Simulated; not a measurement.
# Se2Pr2, r2SCAN: a self-consistent calculation at fixed positions

Program: an electronic-structure code (development build), plane waves with its own PAW datasets. The cell is a known structure type with other elements put in, then strained and with its atoms displaced. It was generated, and needn't be a real material.

## Input

Lengths are in Å, energies in eV and positions fractional. Keys for the starting density, mixing and convergence are left out.

```yaml
crystal:
  lattice:
    - [1.96577, 3.557207, -0.091103]
    - [-2.001008, 3.577552, -0.119376]
    - [0.047412, -0.203779, 6.773147]
  atoms:
    - { symbol: Se, position: [0.000572, 0.996457, 0.011424] }
    - { symbol: Se, position: [0.995164, 0.005419, 0.492476] }
    - { symbol: Pr, position: [0.3458, 0.338967, 0.248661] }
    - { symbol: Pr, position: [0.65058, 0.667881, 0.753593] }
kpoints:
  mp_grid: { grid: [5, 5, 3], shift: [0.0, 0.5, 0.5] }
magnetization:
  spin_polarized: false
scf:
  occupations: { method: fermi_dirac }
  lower_state_search: standard
hamiltonian:
  pseudopotentials: { kind: paw }
  xc: r2scan
basis:
  ecutwfc: 500
```

## Result

- Free energy: -24858.8054 eV per cell, -6214.7013 eV per atom (its zero depends on the PAW datasets)
- Energy extrapolated to zero smearing: -24858.5152 eV per cell
- Valence electrons: 58
- k-points at the start of the run: 38
- Spin: not polarised

Electrons near each atom are the smooth valence density's integral over a sphere (radii in Å: Se 1.40, Pr 1.40). The spheres may overlap, only waves up to 11 Å⁻¹ are summed, and the values aren't ionic charges.

| Atom | Electrons |
|---|---|
| Se 1 | 15.35 |
| Se 2 | 15.34 |
| Pr 3 | 10.54 |
| Pr 4 | 10.48 |

Long-wave Fourier components of the smooth valence density, as the integral over the cell of the density times exp(-iG·r), in electrons:

| h k l | d, Å | Re | Im |
|---|---|---|---|
| 0 0 1 | 6.764 | 0.31 | -1.76 |
| 1 1 0 | 3.562 | 18.5 | 0.26 |
| 0 1 0 | 3.479 | 16.9 | -0.01 |
| 1 0 0 | 3.452 | 16.0 | 0.21 |
| 0 0 2 | 3.382 | 10.3 | -0.39 |
| 1 1 -1 | 3.232 | -11.4 | 1.65 |
| 0 1 -1 | 3.147 | 10.1 | 1.83 |
| 1 0 -1 | 3.096 | 9.37 | 1.11 |
| 1 1 1 | 3.078 | 10.5 | -1.25 |
| 1 0 1 | 3.054 | -9.40 | -1.73 |
| 0 1 1 | 3.044 | -9.84 | -0.41 |
| 1 1 -2 | 2.529 | 22.4 | 0.64 |
| 0 1 -2 | 2.476 | 23.1 | 0.30 |
| 1 0 -2 | 2.436 | 23.3 | 0.82 |

This state isn't known to be the ground state. Spin polarisation was switched off, and a magnetic state may lie much lower.
